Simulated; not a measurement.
# Tl4O6C2, PBE: a self-consistent calculation at fixed positions

Program: an electronic-structure code (development build), plane waves with its own PAW datasets. The cell is strained, with displaced atoms. It was generated, and needn't be a real material.

## Input

Lengths are in Å, energies in eV and positions fractional. Keys for the starting density, mixing and convergence are left out.

```yaml
crystal:
  lattice:
    - [0.001579, 5.118143, 0.01703]
    - [6.012363, -2.557228, 0.005353]
    - [-2.201552, 2.538232, -6.087024]
  atoms:
    - { symbol: Tl, position: [0.087335, 0.830213, 0.684731] }
    - { symbol: Tl, position: [0.936565, 0.178505, 0.300082] }
    - { symbol: Tl, position: [0.36008, 0.456438, 0.748579] }
    - { symbol: Tl, position: [0.621238, 0.528992, 0.251424] }
    - { symbol: O, position: [0.398095, 0.202043, 0.005729] }
    - { symbol: O, position: [0.180525, 0.804959, 0.001486] }
    - { symbol: O, position: [0.638874, 0.805589, 0.008006] }
    - { symbol: O, position: [0.808616, 0.201596, 0.985741] }
    - { symbol: O, position: [0.647632, 0.984562, 0.689326] }
    - { symbol: O, position: [0.343916, 0.003523, 0.324139] }
    - { symbol: C, position: [0.602081, 0.119591, 0.883562] }
    - { symbol: C, position: [0.371492, 0.871027, 0.111709] }
kpoints:
  mp_grid: { grid: [4, 3, 3], shift: [0.5, 0.0, 0.0] }
magnetization:
  spin_polarized: false
scf:
  occupations: { method: fermi_dirac }
  lower_state_search: "off"
hamiltonian:
  pseudopotentials: { kind: paw }
  xc: pbe
basis:
  ecutwfc: 420
```

## Result

- Free energy: -49678.4365 eV per cell, -4139.8697 eV per atom (its zero depends on the PAW datasets)
- Energy extrapolated to zero smearing: -49678.4365 eV per cell
- Valence electrons: 96
- k-points at the start of the run: 18
- Spin: not polarised

Electrons near each atom are the smooth valence density's integral over a sphere (radii in Å: Tl 1.40, O 0.95, C 1.06). The spheres may overlap, only waves up to 11 Å⁻¹ are summed, and the values aren't ionic charges.

| Atom | Electrons |
|---|---|
| Tl 1 | 11.18 |
| Tl 2 | 11.17 |
| Tl 3 | 11.20 |
| Tl 4 | 11.26 |
| O 5 | 6.10 |
| O 6 | 5.94 |
| O 7 | 5.75 |
| O 8 | 5.96 |
| O 9 | 5.98 |
| O 10 | 5.83 |
| C 11 | 6.42 |
| C 12 | 5.36 |

Long-wave Fourier components of the smooth valence density, as the integral over the cell of the density times exp(-iG·r), in electrons:

| h k l | d, Å | Re | Im |
|---|---|---|---|
| 0 0 1 | 6.090 | 14.8 | -0.14 |
| 0 1 0 | 5.651 | 12.0 | -0.79 |
| 0 1 -1 | 5.103 | 12.1 | -1.69 |
| 1 0 0 | 4.582 | -10.0 | -1.44 |
| 1 -1 1 | 4.568 | -6.79 | -1.46 |
| 1 -1 0 | 4.172 | 0.85 | -0.78 |
| 1 0 1 | 4.153 | 0.95 | 1.81 |
| 0 1 1 | 3.577 | -5.31 | -0.11 |
| 1 0 -1 | 3.312 | -16.3 | 1.85 |
| 1 -1 2 | 3.291 | -17.2 | -3.26 |
| 0 1 -2 | 3.172 | -3.52 | 1.46 |
| 1 1 0 | 3.155 | 14.0 | 0.35 |
| 1 -2 1 | 3.154 | 11.8 | -1.34 |
| 0 0 2 | 3.045 | -11.8 | -0.45 |

This state isn't known to be the ground state.
